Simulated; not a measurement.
# PtK2S2, a composed functional: a self-consistent calculation at fixed positions

Program: an electronic-structure code (development build), plane waves with its own PAW datasets. The cell is a crystal's, with a point defect. It was generated, and needn't be a real material.

## Input

Lengths are in Å, energies in eV and positions fractional. Keys for the starting density, mixing and convergence are left out.

```yaml
crystal:
  lattice:
    - [-0.019613, 0.016782, 3.544261]
    - [4.673136, -3.456508, 1.729987]
    - [4.81055, 3.612411, -1.781179]
  atoms:
    - { symbol: Pt, position: [0.497382, 0.713806, 0.644491] }
    - { symbol: K, position: [0.562764, 0.279291, 0.336039] }
    - { symbol: K, position: [0.000375, 0.005308, 0.024109] }
    - { symbol: S, position: [0.743452, 0.785589, 0.252011] }
    - { symbol: S, position: [0.294201, 0.212124, 0.739699] }
kpoints:
  mp_grid: { grid: [6, 3, 3], shift: [0.0, 0.0, 0.0] }
magnetization:
  spin_polarized: false
scf:
  occupations: { method: tetrahedron }
  lower_state_search: "off"
hamiltonian:
  pseudopotentials: { kind: paw }
  xc: { exchange: { rpbe: 0.79, b88: 0.21 }, correlation: lyp }
basis:
  ecutwfc: 420
```

## Result

- Free energy: -17425.3125 eV per cell, -3485.0625 eV per atom (its zero depends on the PAW datasets)
- Valence electrons: 48
- k-points at the start of the run: 28
- Spin: not polarised

Electrons near each atom are the smooth valence density's integral over a sphere (radii in Å: Pt 1.40, K 1.40, S 1.32). The spheres may overlap, only waves up to 11 Å⁻¹ are summed, and the values aren't ionic charges.

| Atom | Electrons |
|---|---|
| Pt 1 | 16.51 |
| K 2 | 7.90 |
| K 3 | 8.40 |
| S 4 | 5.29 |
| S 5 | 5.23 |

Long-wave Fourier components of the smooth valence density, as the integral over the cell of the density times exp(-iG·r), in electrons:

| h k l | d, Å | Re | Im |
|---|---|---|---|
| 0 0 1 | 5.766 | -6.46 | 4.90 |
| 0 1 0 | 5.586 | 4.78 | 7.59 |
| 0 1 1 | 4.740 | 1.11 | -7.73 |
| 0 1 -1 | 3.541 | 15.7 | -2.39 |
| 1 0 -1 | 3.332 | 7.33 | 5.67 |
| 1 1 0 | 3.308 | 5.19 | -6.34 |
| 1 0 0 | 3.182 | -12.0 | 1.95 |
| 1 1 -1 | 3.157 | -10.7 | 5.46 |
| 0 1 2 | 2.922 | 18.5 | -0.56 |
| 0 0 2 | 2.883 | -5.04 | -7.58 |
| 0 2 1 | 2.851 | 20.1 | -2.77 |
| 0 2 0 | 2.793 | -12.8 | -3.15 |
| 1 0 -2 | 2.658 | 11.2 | -5.42 |
| 1 1 1 | 2.648 | 12.7 | 2.72 |

This state isn't known to be the ground state.
